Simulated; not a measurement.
# Se6Si2Tl2, PBE: a self-consistent calculation at fixed positions

Program: an electronic-structure code (development build), plane waves with its own PAW datasets. The cell is a known structure type with other elements put in, at an estimated volume. It was generated, and needn't be a real material.

## Input

Lengths are in Å, energies in eV and positions fractional. Keys for the starting density, mixing and convergence are left out.

```yaml
crystal:
  lattice:
    - [-2.91176, 0.0, 6.576969]
    - [6.307924, 0.0, 0.0]
    - [1.698082, 6.193656, 3.288484]
  atoms:
    - { symbol: Se, position: [0.07831, 0.09689, 0.86722] }
    - { symbol: Se, position: [0.94553, 0.46411, 0.13278] }
    - { symbol: Si, position: [0.7241, 0.8051, 0.0478] }
    - { symbol: Si, position: [0.7719, 0.3529, 0.9522] }
    - { symbol: Se, position: [0.51661, 0.96001, 0.10538] }
    - { symbol: Se, position: [0.62199, 0.56539, 0.89462] }
    - { symbol: Se, position: [0.69343, 0.57983, 0.33474] }
    - { symbol: Se, position: [0.02817, 0.41457, 0.66526] }
    - { symbol: Tl, position: [0.11348, 0.0855, 0.35108] }
    - { symbol: Tl, position: [0.46456, 0.93658, 0.64892] }
kpoints:
  mp_grid: { grid: [3, 4, 3], shift: [0.0, 0.5, 0.0] }
magnetization:
  spin_polarized: false
scf:
  occupations: { method: fermi_dirac }
  lower_state_search: "off"
hamiltonian:
  pseudopotentials: { kind: paw }
  xc: pbe
basis:
  ecutwfc: 420
```

## Result

- Free energy: -56973.5396 eV per cell, -5697.3540 eV per atom (its zero depends on the PAW datasets)
- Energy extrapolated to zero smearing: -56973.4468 eV per cell
- Valence electrons: 130
- k-points at the start of the run: 18
- Spin: not polarised

Electrons near each atom are the smooth valence density's integral over a sphere (radii in Å: Se 1.40, Si 1.40, Tl 1.40). The spheres may overlap, only waves up to 11 Å⁻¹ are summed, and the values aren't ionic charges.

| Atom | Electrons |
|---|---|
| Se 1 | 15.23 |
| Se 2 | 15.23 |
| Si 3 | 4.70 |
| Si 4 | 4.70 |
| Se 5 | 15.49 |
| Se 6 | 15.49 |
| Se 7 | 15.25 |
| Se 8 | 15.25 |
| Tl 9 | 11.13 |
| Tl 10 | 11.13 |

Long-wave Fourier components of the smooth valence density, as its integral over the cell times exp(-iG·r), in electrons:

| h k l | d, Å | Re | Im |
|---|---|---|---|
| 0 0 1 | 6.194 | 20.1 | 0.00 |
| 1 0 0 | 5.809 | 8.32 | 16.4 |
| 1 0 1 | 5.809 | 8.32 | 16.4 |
| 0 1 0 | 5.229 | -7.95 | -3.33 |
| 0 1 1 | 5.229 | 7.95 | 3.33 |
| 1 -1 1 | 4.156 | -13.1 | 1.57 |
| 1 -1 -1 | 4.156 | 13.1 | -1.57 |
| 1 0 -1 | 3.497 | -15.8 | 4.51 |
| 1 0 2 | 3.497 | -15.8 | 4.51 |
| 2 -1 0 | 3.403 | 14.7 | 10.1 |
| 2 -1 1 | 3.403 | -14.7 | -10.1 |
| 0 1 -1 | 3.357 | -5.87 | -1.46 |
| 0 1 2 | 3.357 | 5.87 | 1.47 |
| 2 0 1 | 3.288 | 17.5 | 8.60 |

This state isn't known to be the ground state.
